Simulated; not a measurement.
# Sb3CuHf2, a composed functional: a self-consistent calculation at fixed positions

Program: an electronic-structure code (development build), plane waves with its own PAW datasets. The cell is strained, with displaced atoms. It was generated, and needn't be a real material.

## Input

Lengths are in Å, energies in eV and positions fractional. Keys for the starting density, mixing and convergence are left out.

```yaml
crystal:
  lattice:
    - [3.819395, 0.056136, -0.036602]
    - [0.056136, 3.852467, -0.007802]
    - [-0.080217, -0.017099, 8.471474]
  atoms:
    - { symbol: Sb, position: [0.467349, 0.522605, 0.010303] }
    - { symbol: Cu, position: [0.002113, 0.995049, 0.995664], spin: 1.0 }
    - { symbol: Hf, position: [0.027977, 0.502477, 0.722811] }
    - { symbol: Hf, position: [0.492032, 0.005848, 0.284732] }
    - { symbol: Sb, position: [0.006014, 0.513243, 0.367905] }
    - { symbol: Sb, position: [0.472157, 0.009574, 0.621025] }
kpoints:
  mp_grid: { grid: [3, 3, 1], shift: [0, 0, 0] }
magnetization:
  spin_polarized: true
scf:
  occupations: { method: fermi_dirac }
hamiltonian:
  pseudopotentials: { kind: paw }
  xc:
    exchange: hjs_pbesol
    correlation: pbesol
    exx: { coeff: 0.168, omega: 0.278 }
basis:
  ecutwfc: 420
```

## Result

The hybrid ran on the mesh above. Its free energy and density were then corrected to a 5×5×2 mesh, by adding the change that a PBEsol run showed between the two meshes.

- Free energy: -57110.6157 eV per cell, -9518.4359 eV per atom (its zero depends on the PAW datasets)
- Valence electrons: 116
- k-points at the start of the run: 5
- Spin: collinear, with every site's spin moment under 0.01 μB

Electrons near each atom are the smooth valence density's integral over a sphere (radii in Å: Sb 1.40, Cu 1.40, Hf 1.40). The spheres may overlap, only waves up to 11 Å⁻¹ are summed, and the values aren't ionic charges.

| Atom | Electrons |
|---|---|
| Sb 1 | 13.26 |
| Cu 2 | 18.59 |
| Hf 3 | 24.00 |
| Hf 4 | 24.09 |
| Sb 5 | 13.42 |
| Sb 6 | 13.43 |

Long-wave Fourier components of the smooth valence density, as its integral over the cell times exp(-iG·r), in electrons:

| h k l | d, Å | Re | Im |
|---|---|---|---|
| 0 0 1 | 8.470 | 3.26 | -0.84 |
| 0 0 2 | 4.235 | -11.3 | 1.26 |
| 0 1 0 | 3.851 | 5.53 | 1.83 |
| 1 0 0 | 3.818 | 5.44 | -9.12 |
| 0 1 -1 | 3.511 | 4.12 | 23.9 |
| 1 0 -1 | 3.506 | 3.91 | -23.8 |
| 0 1 1 | 3.501 | 4.41 | -20.1 |
| 1 0 1 | 3.456 | 10.2 | 23.8 |
| 1 0 -2 | 2.863 | 6.44 | -4.53 |
| 0 1 -2 | 2.854 | 8.43 | 4.25 |
| 0 1 2 | 2.844 | 6.94 | -0.51 |
| 0 0 3 | 2.823 | 53.0 | -0.50 |
| 1 0 2 | 2.809 | 2.48 | 7.56 |
| 1 1 0 | 2.752 | -26.4 | 3.72 |

This state isn't known to be the ground state.
